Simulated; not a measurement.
# Si, PBE0: a self-consistent calculation at fixed positions

Program: an electronic-structure code (development build), plane waves with its own PAW datasets. The cell is a known structure type with other elements put in, at an estimated volume. It was generated, and needn't be a real material.

## Input

Lengths are in Å, energies in eV and positions fractional. Keys for the starting density, mixing and convergence are left out.

```yaml
crystal:
  lattice:
    - [-1.656829, 1.656829, 1.364151]
    - [1.656829, -1.656829, 1.364151]
    - [1.656829, 1.656829, -1.364151]
  atoms:
    - { symbol: Si, position: [0.0, 0.0, 0.0] }
kpoints:
  mp_grid: { grid: [5, 5, 5], shift: [0, 0, 0] }
magnetization:
  spin_polarized: false
scf:
  occupations: { method: fermi_dirac, width: 0.013 }
hamiltonian:
  pseudopotentials: { kind: paw }
  xc: pbe0
basis:
  ecutwfc: 420
```

## Result

The hybrid ran on the mesh above. Its free energy and density were then corrected to a 8×8×8 mesh, by adding the change that a PBE run showed between the two meshes.

- Free energy: -635.7834 eV per cell, -635.7834 eV per atom (its zero depends on the PAW datasets)
- Valence electrons: 4
- k-points at the start of the run: 18
- Spin: not polarised

Electrons near each atom are the smooth valence density's integral over a sphere (radii in Å: Si 1.40). The spheres may overlap, only waves up to 11 Å⁻¹ are summed, and the values aren't ionic charges.

| Atom | Electrons |
|---|---|
| Si 1 | 3.32 |

Long-wave Fourier components of the smooth valence density, as its integral over the cell times exp(-iG·r), in electrons:

| h k l | d, Å | Re | Im |
|---|---|---|---|
| 1 -1 0 | 2.343 | 0.31 | 0.00 |
| 0 0 1 | 2.343 | 0.31 | 0.00 |
| 0 1 0 | 2.106 | 0.08 | 0.00 |
| 0 1 -1 | 2.106 | 0.08 | 0.00 |
| 1 0 0 | 2.106 | 0.08 | 0.00 |
| 1 0 -1 | 2.106 | 0.08 | 0.00 |
| 1 -1 1 | 1.657 | -0.19 | 0.00 |
| 1 -1 -1 | 1.657 | -0.19 | 0.00 |
| 1 1 -1 | 1.364 | -0.15 | 0.00 |
| 0 1 1 | 1.302 | -0.12 | 0.00 |
| 0 1 -2 | 1.302 | -0.12 | 0.00 |
| 1 0 1 | 1.302 | -0.12 | 0.00 |
| 1 0 -2 | 1.302 | -0.12 | 0.00 |
| 1 -2 0 | 1.302 | -0.12 | 0.00 |

This state isn't known to be the ground state.
